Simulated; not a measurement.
# Ir2, a composed functional: a self-consistent calculation at fixed positions

Program: an electronic-structure code (development build), plane waves with its own PAW datasets. The cell is a known structure type with other elements put in, at an estimated volume. It was generated, and needn't be a real material.

## Input

Lengths are in Å, energies in eV and positions fractional. Keys for the starting density, mixing and convergence are left out.

```yaml
crystal:
  lattice:
    - [1.50977282, -2.95244986, 0.0]
    - [1.50977282, -1.09020223, -2.74380105]
    - [2.13196151, 2.95244986, 0.0]
  atoms:
    - { symbol: Ir, position: [0.452, 0.774, 0.678] }
    - { symbol: Ir, position: [0.548, 0.226, 0.322] }
kpoints:
  mp_grid: { grid: [7, 7, 6], shift: [0.0, 0.0, 0.0] }
magnetization:
  spin_polarized: false
scf:
  occupations: { method: gaussian, width: 0.0347 }
  lower_state_search: "off"
hamiltonian:
  pseudopotentials: { kind: paw }
  xc: { exchange: r2scan, correlation: pbe }
basis:
  ecutwfc: 500
```

## Result

- Free energy: -23889.4251 eV per cell, -11944.7125 eV per atom (its zero depends on the PAW datasets)
- Energy extrapolated to zero smearing: -23889.4243 eV per cell
- Valence electrons: 34
- k-points at the start of the run: 88
- Spin: not polarised

Electrons near each atom are the smooth valence density's integral over a sphere (radii in Å: Ir 1.40). The spheres may overlap, only waves up to 11 Å⁻¹ are summed, and the values aren't ionic charges.

| Atom | Electrons |
|---|---|
| Ir 1 | 17.00 |
| Ir 2 | 17.00 |

Long-wave Fourier components of the smooth valence density, as its integral over the cell times exp(-iG·r), in electrons:

| h k l | d, Å | Re | Im |
|---|---|---|---|
| 0 0 1 | 3.098 | -9.03 | 0.00 |
| 0 1 0 | 2.744 | 2.77 | 0.00 |
| 1 0 -1 | 2.744 | 2.76 | 0.00 |
| 1 1 0 | 2.744 | 2.77 | 0.00 |
| 1 0 0 | 2.443 | -15.0 | 0.00 |
| 0 1 1 | 2.443 | -15.0 | 0.00 |
| 1 1 -1 | 2.443 | -15.0 | 0.00 |
| 0 1 -1 | 1.806 | 7.61 | 0.00 |
| 1 0 -2 | 1.806 | 7.61 | 0.00 |
| 1 1 1 | 1.806 | 7.61 | 0.00 |
| 1 -1 -1 | 1.658 | 7.66 | 0.00 |
| 1 2 0 | 1.658 | 7.65 | 0.00 |
| 2 1 -1 | 1.658 | 7.66 | 0.00 |
| 1 0 1 | 1.560 | 4.52 | 0.00 |

This state isn't known to be the ground state.
